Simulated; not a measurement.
# TbPd3B, ωPBEh: a self-consistent calculation at fixed positions

Program: an electronic-structure code (development build), plane waves with its own PAW datasets. The cell is a known structure type with other elements put in, at an estimated volume. It was generated, and needn't be a real material.

## Input

Lengths are in Å, energies in eV and positions fractional. Keys for the starting density, mixing and convergence are left out.

```yaml
crystal:
  lattice:
    - [4.168491, 0.0, 0.0]
    - [0.0, 4.168491, 0.0]
    - [0.0, 0.0, 4.168491]
  atoms:
    - { symbol: Tb, position: [0.0, 0.0, 0.0] }
    - { symbol: Pd, position: [0.0, 0.5, 0.5] }
    - { symbol: Pd, position: [0.5, 0.0, 0.5] }
    - { symbol: Pd, position: [0.5, 0.5, 0.0] }
    - { symbol: B, position: [0.5, 0.5, 0.5] }
kpoints:
  mp_grid: { grid: [3, 3, 3], shift: [0, 0, 0] }
magnetization:
  spin_polarized: false
scf:
  occupations: { method: fermi_dirac }
hamiltonian:
  pseudopotentials: { kind: paw }
  xc: wpbeh
basis:
  ecutwfc: 420
```

## Result

The hybrid ran on the mesh above. Its free energy and density were then corrected to a 4×4×4 mesh, by adding the change that a PBE run showed between the two meshes.

- Free energy: -31009.2783 eV per cell, -6201.8557 eV per atom (its zero depends on the PAW datasets)
- Valence electrons: 76
- Spin: not polarised

Electrons near each atom are the smooth valence density's integral over a sphere (radii in Å: Tb 1.40, Pd 1.40, B 1.15). The spheres may overlap, only waves up to 11 Å⁻¹ are summed, and the values aren't ionic charges.

| Atom | Electrons |
|---|---|
| Tb 1 | 16.76 |
| Pd 2 | 17.71 |
| Pd 3 | 17.71 |
| Pd 4 | 17.71 |
| B 5 | 3.37 |

Long-wave Fourier components of the smooth valence density, as its integral over the cell times exp(-iG·r), in electrons:

| h k l | d, Å | Re | Im |
|---|---|---|---|
| 0 0 1 | 4.168 | -2.11 | 0.00 |
| 0 1 0 | 4.168 | -2.11 | 0.00 |
| 1 0 0 | 4.168 | -2.11 | 0.00 |
| 0 1 1 | 2.948 | 1.07 | 0.00 |
| 0 1 -1 | 2.948 | 1.07 | 0.00 |
| 1 0 1 | 2.948 | 1.07 | 0.00 |
| 1 0 -1 | 2.948 | 1.07 | 0.00 |
| 1 1 0 | 2.948 | 1.07 | 0.00 |
| 1 -1 0 | 2.948 | 1.07 | 0.00 |
| 1 1 1 | 2.407 | 36.9 | 0.00 |
| 1 1 -1 | 2.407 | 36.9 | 0.00 |
| 1 -1 1 | 2.407 | 36.9 | 0.00 |
| 1 -1 -1 | 2.407 | 36.9 | 0.00 |
| 0 0 2 | 2.084 | 32.1 | 0.00 |

This state isn't known to be the ground state.
